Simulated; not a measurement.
# Te2Rb4O6, a composed functional: a self-consistent calculation at fixed positions

Program: an electronic-structure code (development build), plane waves with its own PAW datasets. The cell is disordered. It was generated, and needn't be a real material.

## Input

Lengths are in Å, energies in eV and positions fractional. Keys for the starting density, mixing and convergence are left out.

```yaml
crystal:
  lattice:
    - [5.525299, 1.050146, 0.55684]
    - [0.220785, 7.915772, 0.321524]
    - [-0.117485, -0.037441, 6.980533]
  atoms:
    - { symbol: Te, position: [0.793043, 0.960873, 0.138181] }
    - { symbol: Te, position: [0.540565, 0.569905, 0.758384] }
    - { symbol: Rb, position: [0.997758, 0.776052, 0.621508] }
    - { symbol: Rb, position: [0.132722, 0.202207, 0.319607] }
    - { symbol: O, position: [0.470057, 0.340446, 0.537168] }
    - { symbol: O, position: [0.880619, 0.450723, 0.93494] }
    - { symbol: Rb, position: [0.606394, 0.601261, 0.278129] }
    - { symbol: Rb, position: [0.390873, 0.069868, 0.807365] }
    - { symbol: O, position: [0.21022, 0.48844, 0.059895] }
    - { symbol: O, position: [0.626155, 0.233926, 0.288662] }
    - { symbol: O, position: [0.142152, 0.732367, 0.115039] }
    - { symbol: O, position: [0.956711, 0.333334, 0.696309] }
kpoints:
  mp_grid: { grid: [3, 3, 3], shift: [0.5, 0.0, 0.5] }
magnetization:
  spin_polarized: false
scf:
  occupations: { method: gaussian, width: 0.0513 }
  lower_state_search: "off"
hamiltonian:
  pseudopotentials: { kind: paw }
  xc: { exchange: { b88: 0.38, rpw86: 0.62 }, correlation: pbesol }
basis:
  ecutwfc: 420
```

## Result

- Free energy: -30690.6947 eV per cell, -2557.5579 eV per atom (its zero depends on the PAW datasets)
- Energy extrapolated to zero smearing: -30690.6906 eV per cell
- Valence electrons: 104
- k-points at the start of the run: 14
- Spin: not polarised

Electrons near each atom are the smooth valence density's integral over a sphere (radii in Å: Te 1.40, Rb 1.40, O 0.95). The spheres may overlap, only waves up to 11 Å⁻¹ are summed, and the values aren't ionic charges.

| Atom | Electrons |
|---|---|
| Te 1 | 14.00 |
| Te 2 | 13.82 |
| Rb 3 | 7.46 |
| Rb 4 | 7.48 |
| O 5 | 5.30 |
| O 6 | 5.25 |
| Rb 7 | 7.49 |
| Rb 8 | 7.46 |
| O 9 | 5.25 |
| O 10 | 5.35 |
| O 11 | 5.33 |
| O 12 | 5.28 |

Long-wave Fourier components of the smooth valence density, as its integral over the cell times exp(-iG·r), in electrons:

| h k l | d, Å | Re | Im |
|---|---|---|---|
| 0 1 0 | 7.736 | -12.2 | -1.08 |
| 0 0 1 | 6.958 | 8.79 | -1.39 |
| 1 0 0 | 5.502 | -3.68 | 9.68 |
| 0 1 1 | 5.219 | 0.14 | -6.70 |
| 0 1 -1 | 5.128 | 4.78 | 23.4 |
| 1 1 0 | 5.022 | 6.89 | 6.11 |
| 1 0 1 | 4.483 | 11.8 | -4.75 |
| 1 1 1 | 4.236 | 13.2 | 3.34 |
| 1 0 -1 | 4.165 | 0.79 | 9.41 |
| 1 -1 0 | 4.088 | 12.6 | 0.84 |
| 1 1 -1 | 3.925 | -21.1 | 6.28 |
| 0 2 0 | 3.868 | 6.84 | -3.45 |
| 1 -1 1 | 3.599 | 0.63 | 9.13 |
| 1 2 0 | 3.542 | -17.0 | 28.0 |

This state isn't known to be the ground state.
